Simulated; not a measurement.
# Ba2CaBrO6, PBE: a self-consistent calculation at fixed positions

Program: an electronic-structure code (development build), plane waves with its own PAW datasets. The cell is a known structure type with other elements put in, at an estimated volume. It was generated, and needn't be a real material.

## Input

Lengths are in Å, energies in eV and positions fractional. Keys for the starting density, mixing and convergence are left out.

```yaml
crystal:
  lattice:
    - [0.0, 4.15593, 4.15593]
    - [4.15593, 0.0, 4.15593]
    - [4.15593, 4.15593, 0.0]
  atoms:
    - { symbol: Ba, position: [0.25, 0.25, 0.25] }
    - { symbol: Ba, position: [0.75, 0.75, 0.75] }
    - { symbol: Ca, position: [0.0, 0.0, 0.0] }
    - { symbol: Br, position: [0.5, 0.5, 0.5] }
    - { symbol: O, position: [0.731, 0.269, 0.269] }
    - { symbol: O, position: [0.269, 0.731, 0.269] }
    - { symbol: O, position: [0.269, 0.731, 0.731] }
    - { symbol: O, position: [0.731, 0.269, 0.731] }
    - { symbol: O, position: [0.269, 0.269, 0.731] }
    - { symbol: O, position: [0.731, 0.731, 0.269] }
kpoints:
  mp_grid: { grid: [4, 4, 4], shift: [0.0, 0.0, 0.0] }
magnetization:
  spin_polarized: false
scf:
  occupations: { method: fermi_dirac }
  lower_state_search: "off"
hamiltonian:
  pseudopotentials: { kind: paw }
  xc: pbe
basis:
  ecutwfc: 420
```

## Result

- Free energy: -19905.4681 eV per cell, -1990.5468 eV per atom (its zero depends on the PAW datasets)
- Energy extrapolated to zero smearing: -19905.4143 eV per cell
- Valence electrons: 73
- k-points at the start of the run: 8
- Spin: not polarised

Electrons near each atom are the smooth valence density's integral over a sphere (radii in Å: Ba 1.40, Ca 1.40, Br 1.40, O 0.95). The spheres may overlap, only waves up to 11 Å⁻¹ are summed, and the values aren't ionic charges.

| Atom | Electrons |
|---|---|
| Ba 1 | 7.37 |
| Ba 2 | 7.37 |
| Ca 3 | 8.86 |
| Br 4 | 7.24 |
| O 5 | 5.65 |
| O 6 | 5.65 |
| O 7 | 5.65 |
| O 8 | 5.65 |
| O 9 | 5.65 |
| O 10 | 5.65 |

Long-wave Fourier components of the smooth valence density, as its integral over the cell times exp(-iG·r), in electrons:

| h k l | d, Å | Re | Im |
|---|---|---|---|
| 0 0 1 | 4.799 | -0.75 | 0.00 |
| 0 1 0 | 4.799 | -0.75 | 0.00 |
| 1 0 0 | 4.799 | -0.75 | 0.00 |
| 1 1 1 | 4.799 | -0.75 | 0.00 |
| 0 1 1 | 4.156 | 10.8 | 0.00 |
| 1 0 1 | 4.156 | 10.8 | 0.00 |
| 1 1 0 | 4.156 | 10.8 | 0.00 |
| 0 1 -1 | 2.939 | 6.02 | 0.00 |
| 1 0 -1 | 2.939 | 6.02 | 0.00 |
| 1 1 2 | 2.939 | 6.02 | 0.00 |
| 1 -1 0 | 2.939 | 6.02 | 0.00 |
| 1 2 1 | 2.939 | 6.02 | 0.00 |
| 2 1 1 | 2.939 | 6.02 | 0.00 |
| 0 1 2 | 2.506 | 4.08 | 0.00 |

This state isn't known to be the ground state.
